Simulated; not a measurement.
# NdBaFe2O5, a composed functional +U: a self-consistent calculation at fixed positions

Program: an electronic-structure code (development build), plane waves with its own PAW datasets. The cell matches entry 4113937 of the Crystallography Open Database, at 1.038 times its volume per atom.

## Input

Lengths are in Å, energies in eV and positions fractional. Keys for the starting density, mixing and convergence are left out.

```yaml
crystal:
  lattice:
    - [4.020155, 0.0, 0.0]
    - [0.0, 4.013847, 0.0]
    - [0.0, 0.0, 7.753507]
  symmetry: { detect: false, time_reversal: true }
  atoms:
    - { symbol: Nd, position: [0.0, 0.0, 0.5] }
    - { symbol: Ba, position: [0.0, 0.0, 0.0] }
    - { symbol: Fe, position: [0.5, 0.5, 0.25847] }
    - { symbol: Fe, position: [0.5, 0.5, 0.74153] }
    - { symbol: O, position: [0.5, 0.5, 0.0] }
    - { symbol: O, position: [0.5, 0.0, 0.3047] }
    - { symbol: O, position: [0.5, 0.0, 0.6953] }
    - { symbol: O, position: [0.0, 0.5, 0.305] }
    - { symbol: O, position: [0.0, 0.5, 0.695] }
kpoints:
  mp_grid: { grid: [5, 5, 3], shift: [0.5, 0.0, 0.0] }
magnetization:
  spin_polarized: false
scf:
  occupations: { method: fermi_dirac }
hamiltonian:
  pseudopotentials: { kind: paw }
  xc: { exchange: r2scan, correlation: pbe }
  hubbard:
    projectors: all-electron-ortho-atomic
    sites: [{ species: Nd, l: f, u_eff: 5.99 }]
basis:
  ecutwfc: 500
```

## Result

- Free energy: -25122.5216 eV per cell, -2791.3913 eV per atom (its zero depends on the PAW datasets)
- Energy extrapolated to zero smearing: -25122.3410 eV per cell
- Valence electrons: 86
- k-points at the start of the run: 38
- Spin: not polarised

Electrons near each atom are the smooth valence density's integral over a sphere (radii in Å: Nd 1.40, Ba 1.40, Fe 1.40, O 0.95). The spheres may overlap, only waves up to 11 Å⁻¹ are summed, and the values aren't ionic charges.

| Atom | Electrons |
|---|---|
| Nd 1 | 11.37 |
| Ba 2 | 7.33 |
| Fe 3 | 15.79 |
| Fe 4 | 15.79 |
| O 5 | 5.67 |
| O 6 | 5.68 |
| O 7 | 5.68 |
| O 8 | 5.69 |
| O 9 | 5.69 |

Eigenvalues of the Hubbard occupation matrices (for one spin):

- Nd 1 4f: 0.01 0.01 0.01 0.01 0.03 0.51 1.00

Long-wave Fourier components of the smooth valence density, as the integral over the cell of the density times exp(-iG·r), in electrons:

| h k l | d, Å | Re | Im |
|---|---|---|---|
| 0 0 1 | 7.753 | -7.47 | 0.00 |
| 1 0 0 | 4.020 | -17.0 | 0.00 |
| 0 1 0 | 4.014 | -17.1 | 0.00 |
| 0 0 2 | 3.877 | -22.7 | 0.00 |
| 1 0 1 | 3.569 | -7.16 | 0.00 |
| 1 0 -1 | 3.569 | -7.16 | 0.00 |
| 0 1 1 | 3.564 | -7.12 | 0.00 |
| 0 1 -1 | 3.564 | -7.12 | 0.00 |
| 1 1 0 | 2.840 | 17.8 | 0.00 |
| 1 -1 0 | 2.840 | 17.9 | 0.00 |
| 1 0 2 | 2.791 | 26.2 | 0.00 |
| 1 0 -2 | 2.791 | 26.2 | 0.00 |
| 0 1 2 | 2.788 | 26.2 | 0.00 |
| 0 1 -2 | 2.788 | 26.2 | 0.00 |

This state isn't known to be the ground state. Spin polarisation was switched off, and a magnetic state may lie much lower.
